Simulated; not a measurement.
# Cu2Dy, PBE: a self-consistent calculation at fixed positions

Program: an electronic-structure code (development build), plane waves with its own PAW datasets. The cell is a known structure type with other elements put in, at an estimated volume. It was generated, and needn't be a real material.

## Input

Lengths are in Å, energies in eV and positions fractional. Keys for the starting density, mixing and convergence are left out.

```yaml
crystal:
  lattice:
    - [1.973845, 3.418799, 0.0]
    - [-1.973845, 3.418799, 0.0]
    - [0.0, 0.0, 3.82265]
  atoms:
    - { symbol: Cu, position: [0.3333, 0.3334, 0.5], spin: 1.0 }
    - { symbol: Cu, position: [0.6666, 0.6667, 0.5], spin: -1.0 }
    - { symbol: Dy, position: [0.0, 0.0, 0.0], spin: -5.0 }
kpoints:
  mp_grid: { grid: [5, 5, 5], shift: [0.0, 0.0, 0.5] }
magnetization:
  spin_polarized: true
scf:
  occupations: { method: fermi_dirac, width: 0.0403 }
hamiltonian:
  pseudopotentials: { kind: paw }
  xc: pbe
basis:
  ecutwfc: 420
```

## Result

- Free energy: -23856.0991 eV per cell, -7952.0330 eV per atom (its zero depends on the PAW datasets)
- Energy extrapolated to zero smearing: -23856.0782 eV per cell
- Valence electrons: 58
- k-points at the start of the run: 63 (the crystal's symmetry wasn't imposed)
- Spin: collinear
- Total spin moment of the cell: about -4.6 μB

Electrons near each atom are the smooth valence density's integral over a sphere (radii in Å: Cu 1.40, Dy 1.40). The spheres may overlap, only waves up to 11 Å⁻¹ are summed, and the values aren't ionic charges. The spin moments are the program's own, from other spheres that don't overlap.

| Atom | Electrons | Spin moment, μB |
|---|---|---|
| Cu 1 | 18.86 | 0.01 |
| Cu 2 | 18.86 | 0.01 |
| Dy 3 | 17.80 | -4.64 |

Long-wave Fourier components of the smooth valence density, as the integral over the cell of the density times exp(-iG·r), in electrons:

| h k l | d, Å | Re | Im |
|---|---|---|---|
| 0 0 1 | 3.823 | -17.4 | 0.00 |
| 0 1 0 | 3.419 | -1.66 | 0.00 |
| 1 0 0 | 3.419 | -1.66 | 0.00 |
| 1 1 0 | 3.419 | -1.65 | 0.00 |
| 0 1 1 | 2.548 | 24.4 | 0.00 |
| 0 1 -1 | 2.548 | 24.4 | 0.00 |
| 1 0 1 | 2.548 | 24.4 | 0.00 |
| 1 0 -1 | 2.548 | 24.4 | 0.00 |
| 1 1 1 | 2.548 | 24.4 | 0.00 |
| 1 1 -1 | 2.548 | 24.4 | 0.00 |
| 1 -1 0 | 1.974 | 30.9 | 0.01 |
| 1 2 0 | 1.974 | 30.9 | -0.01 |
| 2 1 0 | 1.974 | 30.9 | 0.01 |
| 0 0 2 | 1.911 | 30.0 | 0.00 |

This state isn't known to be the ground state. An open f shell has many self-consistent states, and a run often ends in a higher one.
